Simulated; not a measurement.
# Cr2Sr2, r2SCAN: a self-consistent calculation at fixed positions

Program: an electronic-structure code (development build), plane waves with its own PAW datasets. The cell is a known structure type with other elements put in, at an estimated volume. It was generated, and needn't be a real material.

## Input

Lengths are in Å, energies in eV and positions fractional. Keys for the starting density, mixing and convergence are left out.

```yaml
crystal:
  lattice:
    - [3.219942, 0.0, 0.0]
    - [-1.609971, 2.788566, 0.0]
    - [-1.609971, 0.929522, 9.697693]
  atoms:
    - { symbol: Cr, position: [0.37457, 0.62543, 0.12371] }
    - { symbol: Cr, position: [0.62543, 0.37457, 0.87629] }
    - { symbol: Sr, position: [0.8782, 0.1218, 0.6346] }
    - { symbol: Sr, position: [0.1218, 0.8782, 0.3654] }
kpoints:
  mp_grid: { grid: [6, 6, 2], shift: [0.5, 0.5, 0.5] }
magnetization:
  spin_polarized: false
scf:
  occupations: { method: fermi_dirac, width: 0.0346 }
  lower_state_search: "off"
hamiltonian:
  pseudopotentials: { kind: paw }
  xc: r2scan
basis:
  ecutwfc: 500
```

## Result

- Free energy: -13866.1762 eV per cell, -3466.5440 eV per atom (its zero depends on the PAW datasets)
- Energy extrapolated to zero smearing: -13866.1588 eV per cell
- Valence electrons: 48
- k-points at the start of the run: 21
- Spin: not polarised

Electrons near each atom are the smooth valence density's integral over a sphere (radii in Å: Cr 1.40, Sr 1.40). The spheres may overlap, only waves up to 11 Å⁻¹ are summed, and the values aren't ionic charges.

| Atom | Electrons |
|---|---|
| Cr 1 | 12.87 |
| Cr 2 | 12.87 |
| Sr 3 | 8.44 |
| Sr 4 | 8.44 |

Long-wave Fourier components of the smooth valence density, as its integral over the cell times exp(-iG·r), in electrons:

| h k l | d, Å | Re | Im |
|---|---|---|---|
| 0 0 1 | 9.698 | 7.05 | 0.00 |
| 0 0 2 | 4.849 | -1.45 | 0.00 |
| 0 0 3 | 3.233 | -5.27 | 0.00 |
| 0 1 0 | 2.776 | -6.49 | 0.00 |
| 1 0 0 | 2.776 | -6.49 | 0.00 |
| 1 -1 -1 | 2.776 | -6.49 | 0.00 |
| 1 0 -1 | 2.739 | 0.33 | 0.00 |
| 1 -1 0 | 2.739 | 0.33 | 0.00 |
| 0 1 1 | 2.739 | 0.33 | 0.00 |
| 1 0 1 | 2.604 | -24.3 | 0.00 |
| 1 -1 -2 | 2.604 | -24.3 | 0.00 |
| 0 1 -1 | 2.604 | -24.3 | 0.00 |
| 0 1 2 | 2.515 | 5.71 | 0.00 |
| 1 0 -2 | 2.515 | 5.71 | 0.00 |

This state isn't known to be the ground state.
